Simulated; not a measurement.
# InNSm3, PBE: a self-consistent calculation at fixed positions

Program: an electronic-structure code (development build), plane waves with its own PAW datasets. The cell is a known structure type with other elements put in, then strained and with its atoms displaced. It was generated, and needn't be a real material.

## Input

Lengths are in Å, energies in eV and positions fractional. Keys for the starting density, mixing and convergence are left out.

```yaml
crystal:
  lattice:
    - [4.998129, -0.018115, -0.018894]
    - [-0.018115, 4.993282, 0.024535]
    - [-0.018894, 0.024535, 4.973773]
  atoms:
    - { symbol: In, position: [0.98794, 0.008079, 0.029545] }
    - { symbol: "N", position: [0.515148, 0.540077, 0.532772] }
    - { symbol: Sm, position: [0.477014, 0.4644, 0.980895] }
    - { symbol: Sm, position: [0.005228, 0.52411, 0.500226] }
    - { symbol: Sm, position: [0.507259, 0.973378, 0.492226] }
kpoints:
  mp_grid: { grid: [4, 4, 4], shift: [0.0, 0.5, 0.5] }
magnetization:
  spin_polarized: false
scf:
  occupations: { method: fermi_dirac }
  lower_state_search: "off"
hamiltonian:
  pseudopotentials: { kind: paw }
  xc: pbe
basis:
  ecutwfc: 420
```

## Result

- Free energy: -30706.0889 eV per cell, -6141.2178 eV per atom (its zero depends on the PAW datasets)
- Energy extrapolated to zero smearing: -30704.9800 eV per cell
- Valence electrons: 66
- k-points at the start of the run: 32
- Spin: not polarised

Electrons near each atom are the smooth valence density's integral over a sphere (radii in Å: In 1.40, N 1.02, Sm 1.40). The spheres may overlap, only waves up to 11 Å⁻¹ are summed, and the values aren't ionic charges.

| Atom | Electrons |
|---|---|
| In 1 | 11.50 |
| N 2 | 4.85 |
| Sm 3 | 13.79 |
| Sm 4 | 13.74 |
| Sm 5 | 13.85 |

Long-wave Fourier components of the smooth valence density, as the integral over the cell of the density times exp(-iG·r), in electrons:

| h k l | d, Å | Re | Im |
|---|---|---|---|
| 1 0 0 | 4.998 | -6.17 | -0.40 |
| 0 1 0 | 4.993 | -5.88 | 1.80 |
| 0 0 1 | 4.973 | -6.44 | -0.12 |
| 1 -1 0 | 3.545 | 2.72 | 1.88 |
| 0 1 1 | 3.541 | 2.63 | -10.8 |
| 1 0 -1 | 3.539 | 2.22 | 1.83 |
| 1 1 0 | 3.520 | 1.90 | 3.04 |
| 1 0 1 | 3.512 | 2.71 | -4.34 |
| 0 1 -1 | 3.506 | 2.47 | -2.70 |
| 1 -1 -1 | 2.904 | 28.4 | -1.81 |
| 1 1 1 | 2.875 | 27.9 | 4.40 |
| 1 1 -1 | 2.871 | 28.2 | 3.11 |
| 1 -1 1 | 2.870 | 28.5 | -0.32 |
| 2 0 0 | 2.499 | 30.0 | 1.30 |

This state isn't known to be the ground state. Spin polarisation was switched off, and a magnetic state may lie much lower.
